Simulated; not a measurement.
# Th6Ga4, a composed functional: a self-consistent calculation at fixed positions

Program: an electronic-structure code (development build), plane waves with its own PAW datasets. The cell is strained, with displaced atoms. It was generated, and needn't be a real material.

## Input

Lengths are in Å, energies in eV and positions fractional. Keys for the starting density, mixing and convergence are left out.

```yaml
crystal:
  lattice:
    - [8.168366, 0.022436, -0.013581]
    - [0.022436, 8.185835, -0.015237]
    - [-0.007171, -0.008045, 4.330225]
  atoms:
    - { symbol: Th, position: [9.0e-05, 0.010569, 0.010245] }
    - { symbol: Th, position: [0.49353, 0.497735, 0.996826] }
    - { symbol: Ga, position: [0.393611, 0.900242, 0.988348] }
    - { symbol: Ga, position: [0.110039, 0.383147, 0.981236] }
    - { symbol: Ga, position: [0.614941, 0.10401, 0.994232] }
    - { symbol: Ga, position: [0.895807, 0.616368, 0.009951] }
    - { symbol: Th, position: [0.175449, 0.683677, 0.503268] }
    - { symbol: Th, position: [0.342151, 0.177242, 0.501581] }
    - { symbol: Th, position: [0.809821, 0.32344, 0.520866] }
    - { symbol: Th, position: [0.668456, 0.826707, 0.516553] }
kpoints:
  mp_grid: { grid: [3, 3, 4], shift: [0.5, 0.5, 0.0] }
magnetization:
  spin_polarized: false
scf:
  occupations: { method: fermi_dirac }
  lower_state_search: "off"
hamiltonian:
  pseudopotentials: { kind: paw }
  xc: { exchange: r2scan, correlation: pbe }
basis:
  ecutwfc: 500
```

## Result

- Free energy: -94616.7756 eV per cell, -9461.6776 eV per atom (its zero depends on the PAW datasets)
- Energy extrapolated to zero smearing: -94616.5526 eV per cell
- Valence electrons: 124
- k-points at the start of the run: 19
- Spin: not polarised

Electrons near each atom are the smooth valence density's integral over a sphere (radii in Å: Th 1.40, Ga 1.40). The spheres may overlap, only waves up to 11 Å⁻¹ are summed, and the values aren't ionic charges.

| Atom | Electrons |
|---|---|
| Th 1 | 8.48 |
| Th 2 | 8.50 |
| Ga 3 | 12.22 |
| Ga 4 | 12.11 |
| Ga 5 | 12.26 |
| Ga 6 | 12.11 |
| Th 7 | 8.43 |
| Th 8 | 8.47 |
| Th 9 | 8.44 |
| Th 10 | 8.44 |

Long-wave Fourier components of the smooth valence density, as its integral over the cell times exp(-iG·r), in electrons:

| h k l | d, Å | Re | Im |
|---|---|---|---|
| 0 1 0 | 8.186 | 1.98 | -1.04 |
| 1 0 0 | 8.168 | -1.88 | 0.48 |
| 1 1 0 | 5.798 | -17.5 | 1.57 |
| 1 -1 0 | 5.766 | -18.1 | -0.19 |
| 0 0 1 | 4.330 | 29.8 | 3.31 |
| 0 2 0 | 4.093 | 5.38 | -0.27 |
| 2 0 0 | 4.084 | 6.98 | -0.24 |
| 0 1 -1 | 3.833 | -0.19 | -0.67 |
| 1 0 -1 | 3.831 | 1.19 | 0.52 |
| 0 1 1 | 3.822 | 2.01 | -0.80 |
| 1 0 1 | 3.821 | 1.84 | -1.34 |
| 1 2 0 | 3.667 | 7.84 | -1.53 |
| 2 1 0 | 3.663 | -9.24 | 0.56 |
| 1 -2 0 | 3.651 | -12.7 | 1.22 |

This state isn't known to be the ground state.
